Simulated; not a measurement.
# Bi4La2Au2, a composed functional: a self-consistent calculation at fixed positions

Program: an electronic-structure code (development build), plane waves with its own PAW datasets. The cell matches entry 1561799 of the Crystallography Open Database, at 0.985 times its volume per atom.

## Input

Lengths are in Å, energies in eV and positions fractional. Keys for the starting density, mixing and convergence are left out.

```yaml
crystal:
  lattice:
    - [4.599754, 0.0, 0.0]
    - [0.0, 4.599754, 0.0]
    - [0.0, 0.0, 9.886037]
  atoms:
    - { symbol: Bi, position: [0.25, 0.25, 0.818] }
    - { symbol: Bi, position: [0.75, 0.75, 0.182] }
    - { symbol: La, position: [0.75, 0.75, 0.7622] }
    - { symbol: La, position: [0.25, 0.25, 0.2378] }
    - { symbol: Bi, position: [0.75, 0.25, 0.5] }
    - { symbol: Bi, position: [0.25, 0.75, 0.5] }
    - { symbol: Au, position: [0.75, 0.25, 0.0] }
    - { symbol: Au, position: [0.25, 0.75, 0.0] }
kpoints:
  mp_grid: { grid: [4, 4, 2], shift: [0.5, 0.5, 0.5] }
magnetization:
  spin_polarized: false
scf:
  occupations: { method: methfessel_paxton, width: 0.2128 }
  lower_state_search: "off"
hamiltonian:
  pseudopotentials: { kind: paw }
  xc: { exchange: r2scan, correlation: pbesol }
basis:
  ecutwfc: 500
```

## Result

- Free energy: -88613.3862 eV per cell, -11076.6733 eV per atom (its zero depends on the PAW datasets)
- Energy extrapolated to zero smearing: -88613.3874 eV per cell
- Valence electrons: 120
- k-points at the start of the run: 3
- Spin: not polarised

Electrons near each atom are the smooth valence density's integral over a sphere (radii in Å: Bi 1.40, La 1.40, Au 1.40). The spheres may overlap, only waves up to 11 Å⁻¹ are summed, and the values aren't ionic charges.

| Atom | Electrons |
|---|---|
| Bi 1 | 13.01 |
| Bi 2 | 13.01 |
| La 3 | 8.23 |
| La 4 | 8.23 |
| Bi 5 | 12.91 |
| Bi 6 | 12.91 |
| Au 7 | 17.94 |
| Au 8 | 17.94 |

Long-wave Fourier components of the smooth valence density, as its integral over the cell times exp(-iG·r), in electrons:

| h k l | d, Å | Re | Im |
|---|---|---|---|
| 0 0 1 | 9.886 | 21.3 | 0.00 |
| 0 0 2 | 4.943 | 25.1 | 0.00 |
| 0 1 1 | 4.170 | 6.81 | 0.00 |
| 0 1 -1 | 4.170 | -6.81 | 0.00 |
| 1 0 1 | 4.170 | 6.81 | 0.00 |
| 1 0 -1 | 4.170 | -6.81 | 0.00 |
| 0 1 2 | 3.367 | 11.9 | 0.00 |
| 0 1 -2 | 3.367 | -11.9 | 0.00 |
| 1 0 2 | 3.367 | 11.9 | 0.00 |
| 1 0 -2 | 3.367 | -11.9 | 0.00 |
| 0 0 3 | 3.295 | -10.7 | 0.00 |
| 1 1 0 | 3.252 | 16.3 | 0.00 |
| 1 -1 0 | 3.252 | -16.3 | 0.00 |
| 1 1 1 | 3.090 | 0.38 | 0.00 |

This state isn't known to be the ground state.
